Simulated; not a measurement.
# B15N16, r2SCAN: a self-consistent calculation at fixed positions

Program: an electronic-structure code (development build), plane waves with its own PAW datasets. The cell is a crystal's, with a point defect. It was generated, and needn't be a real material.

## Input

Lengths are in Å, energies in eV and positions fractional. Keys for the starting density, mixing and convergence are left out.

```yaml
crystal:
  lattice:
    - [-3.61914838, 3.61914838, 3.61914838]
    - [3.61914838, -3.61914838, 3.61914838]
    - [3.61914838, 3.61914838, -3.61914838]
  atoms:
    - { symbol: B, position: [0.0, 0.25, 0.75] }
    - { symbol: B, position: [0.0, 0.5, 0.5] }
    - { symbol: B, position: [0.0, 0.75, 0.25] }
    - { symbol: B, position: [0.25, 0.0, 0.75] }
    - { symbol: B, position: [0.25, 0.25, 0.5] }
    - { symbol: B, position: [0.25, 0.5, 0.25] }
    - { symbol: B, position: [0.25, 0.75, 0.0] }
    - { symbol: B, position: [0.5, 0.0, 0.5] }
    - { symbol: B, position: [0.5, 0.25, 0.25] }
    - { symbol: B, position: [0.5, 0.5, 0.0] }
    - { symbol: B, position: [0.5, 0.75, 0.75] }
    - { symbol: B, position: [0.75, 0.0, 0.25] }
    - { symbol: B, position: [0.75, 0.25, 0.0] }
    - { symbol: B, position: [0.75, 0.5, 0.75] }
    - { symbol: B, position: [0.75, 0.75, 0.5] }
    - { symbol: "N", position: [0.264917451, 0.264917451, 0.264917451], spin: 0.75 }
    - { symbol: "N", position: [0.25, 0.5, 0.0] }
    - { symbol: "N", position: [0.25, 0.75, 0.75] }
    - { symbol: "N", position: [0.25, 0.0, 0.5] }
    - { symbol: "N", position: [0.5, 0.25, 0.0] }
    - { symbol: "N", position: [0.5, 0.5, 0.75] }
    - { symbol: "N", position: [0.5, 0.75, 0.5] }
    - { symbol: "N", position: [0.5, 0.0, 0.25] }
    - { symbol: "N", position: [0.75, 0.25, 0.75] }
    - { symbol: "N", position: [0.75, 0.5, 0.5] }
    - { symbol: "N", position: [0.75, 0.75, 0.25] }
    - { symbol: "N", position: [0.735082549, 0.0, 0.0], spin: 0.75 }
    - { symbol: "N", position: [0.0, 0.25, 0.5] }
    - { symbol: "N", position: [0.0, 0.5, 0.25] }
    - { symbol: "N", position: [0.0, 0.735082549, 0.0], spin: 0.75 }
    - { symbol: "N", position: [0.0, 0.0, 0.735082549], spin: 0.75 }
kpoints:
  mp_grid: { grid: [4, 4, 4], shift: [0.0, 0.0, 0.0] }
magnetization:
  spin_polarized: true
scf:
  occupations: { method: gaussian, width: 0.0683 }
hamiltonian:
  pseudopotentials: { kind: paw }
  xc: r2scan
basis:
  ecutwfc: 500
```

## Result

- Free energy: -8539.4786 eV per cell, -275.4671 eV per atom (its zero depends on the PAW datasets)
- Energy extrapolated to zero smearing: -8539.4786 eV per cell
- Valence electrons: 125
- k-points at the start of the run: 8
- Spin: collinear
- Total spin moment of the cell: about 3.0 μB

Electrons near each atom are the smooth valence density's integral over a sphere (radii in Å: B 1.15, N 1.02). The spheres may overlap, only waves up to 11 Å⁻¹ are summed, and the values aren't ionic charges. The spin moments are the program's own, from other spheres that don't overlap.

| Atom | Electrons | Spin moment, μB |
|---|---|---|
| B 1 | 4.31 | -0.01 |
| B 2 | 4.26 | 0.01 |
| B 3 | 4.31 | -0.01 |
| B 4 | 4.31 | -0.01 |
| B 5 | 4.31 | -0.01 |
| B 6 | 4.31 | -0.01 |
| B 7 | 4.31 | -0.01 |
| B 8 | 4.26 | 0.01 |
| B 9 | 4.31 | -0.01 |
| B 10 | 4.26 | 0.01 |
| B 11 | 4.31 | -0.01 |
| B 12 | 4.31 | -0.01 |
| B 13 | 4.31 | -0.01 |
| B 14 | 4.31 | -0.01 |
| B 15 | 4.31 | -0.01 |
| N 16 | 5.26 | 0.41 |
| N 17 | 5.52 | 0.04 |
| N 18 | 5.52 | 0.04 |
| N 19 | 5.52 | 0.04 |
| N 20 | 5.52 | 0.04 |
| N 21 | 5.52 | 0.04 |
| N 22 | 5.52 | 0.04 |
| N 23 | 5.52 | 0.04 |
| N 24 | 5.52 | 0.04 |
| N 25 | 5.52 | 0.04 |
| N 26 | 5.52 | 0.04 |
| N 27 | 5.26 | 0.41 |
| N 28 | 5.52 | 0.04 |
| N 29 | 5.52 | 0.04 |
| N 30 | 5.26 | 0.41 |
| N 31 | 5.26 | 0.41 |

Long-wave Fourier components of the smooth valence density, as its integral over the cell times exp(-iG·r), in electrons:

| h k l | d, Å | Re | Im |
|---|---|---|---|
| 0 0 1 | 5.118 | -2.99 | 0.00 |
| 0 1 0 | 5.118 | -2.99 | 0.00 |
| 0 1 -1 | 5.118 | -2.99 | 0.00 |
| 1 0 0 | 5.118 | -2.99 | 0.00 |
| 1 0 -1 | 5.118 | -2.99 | 0.00 |
| 1 -1 0 | 5.118 | -2.99 | 0.00 |
| 1 1 -1 | 3.619 | -3.05 | 0.00 |
| 1 -1 1 | 3.619 | -3.05 | 0.00 |
| 1 -1 -1 | 3.619 | -3.05 | 0.00 |
| 0 1 1 | 2.955 | -1.82 | 0.51 |
| 0 1 -2 | 2.955 | -1.82 | 0.51 |
| 0 2 -1 | 2.955 | -1.82 | -0.51 |
| 1 0 1 | 2.955 | -1.82 | 0.51 |
| 1 0 -2 | 2.955 | -1.82 | 0.51 |

This state isn't known to be the ground state.
